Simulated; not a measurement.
# Al4O6, LDA: a self-consistent calculation at fixed positions

Program: an electronic-structure code (development build), plane waves with its own PAW datasets. The cell matches entry 1000059 of the Crystallography Open Database, at 0.989 times its volume per atom.

## Input

Lengths are in Å, energies in eV and positions fractional. Keys for the starting density, mixing and convergence are left out.

```yaml
crystal:
  lattice:
    - [2.36854973, 1.36748707, 4.31366528]
    - [-2.36854973, 1.36748707, 4.31366528]
    - [0.0, -2.73496418, 4.31366528]
  atoms:
    - { symbol: Al, position: [0.352, 0.352, 0.352] }
    - { symbol: Al, position: [0.148, 0.148, 0.148] }
    - { symbol: Al, position: [0.648, 0.648, 0.648] }
    - { symbol: Al, position: [0.852, 0.852, 0.852] }
    - { symbol: O, position: [0.5563, 0.9437, 0.25] }
    - { symbol: O, position: [0.25, 0.5563, 0.9437] }
    - { symbol: O, position: [0.9437, 0.25, 0.5563] }
    - { symbol: O, position: [0.4437, 0.0563, 0.75] }
    - { symbol: O, position: [0.75, 0.4437, 0.0563] }
    - { symbol: O, position: [0.0563, 0.75, 0.4437] }
kpoints:
  mp_grid: { grid: [5, 5, 5], shift: [0.0, 0.0, 0.0] }
magnetization:
  spin_polarized: false
scf:
  occupations: { method: fermi_dirac, width: 0.139 }
  lower_state_search: "off"
hamiltonian:
  pseudopotentials: { kind: paw }
  xc: lda
basis:
  ecutwfc: 420
```

## Result

- Free energy: -5399.8527 eV per cell, -539.9853 eV per atom (its zero depends on the PAW datasets)
- Energy extrapolated to zero smearing: -5399.8527 eV per cell
- Valence electrons: 48
- k-points at the start of the run: 19
- Spin: not polarised

Electrons near each atom are the smooth valence density's integral over a sphere (radii in Å: Al 1.40, O 0.95). The spheres may overlap, only waves up to 11 Å⁻¹ are summed, and the values aren't ionic charges.

| Atom | Electrons |
|---|---|
| Al 1 | 4.04 |
| Al 2 | 4.04 |
| Al 3 | 4.04 |
| Al 4 | 4.04 |
| O 5 | 5.90 |
| O 6 | 5.90 |
| O 7 | 5.90 |
| O 8 | 5.90 |
| O 9 | 5.90 |
| O 10 | 5.90 |

Long-wave Fourier components of the smooth valence density, as its integral over the cell times exp(-iG·r), in electrons:

| h k l | d, Å | Re | Im |
|---|---|---|---|
| 1 1 0 | 3.465 | -3.86 | 0.00 |
| 0 1 1 | 3.465 | -3.86 | 0.00 |
| 1 0 1 | 3.465 | -3.86 | 0.00 |
| 1 2 1 | 2.540 | 1.89 | 0.00 |
| 2 1 1 | 2.540 | 1.89 | 0.00 |
| 1 1 2 | 2.540 | 1.89 | 0.00 |
| 1 -1 0 | 2.369 | -10.6 | 0.00 |
| 0 1 -1 | 2.369 | -10.6 | 0.00 |
| 1 0 -1 | 2.369 | -10.6 | 0.00 |
| 2 2 2 | 2.157 | -20.3 | 0.00 |
| 0 2 1 | 2.076 | 16.3 | 0.00 |
| 1 2 0 | 2.076 | -16.3 | 0.00 |
| 2 0 1 | 2.076 | -16.3 | 0.00 |
| 2 1 0 | 2.076 | 16.3 | 0.00 |

This state isn't known to be the ground state.
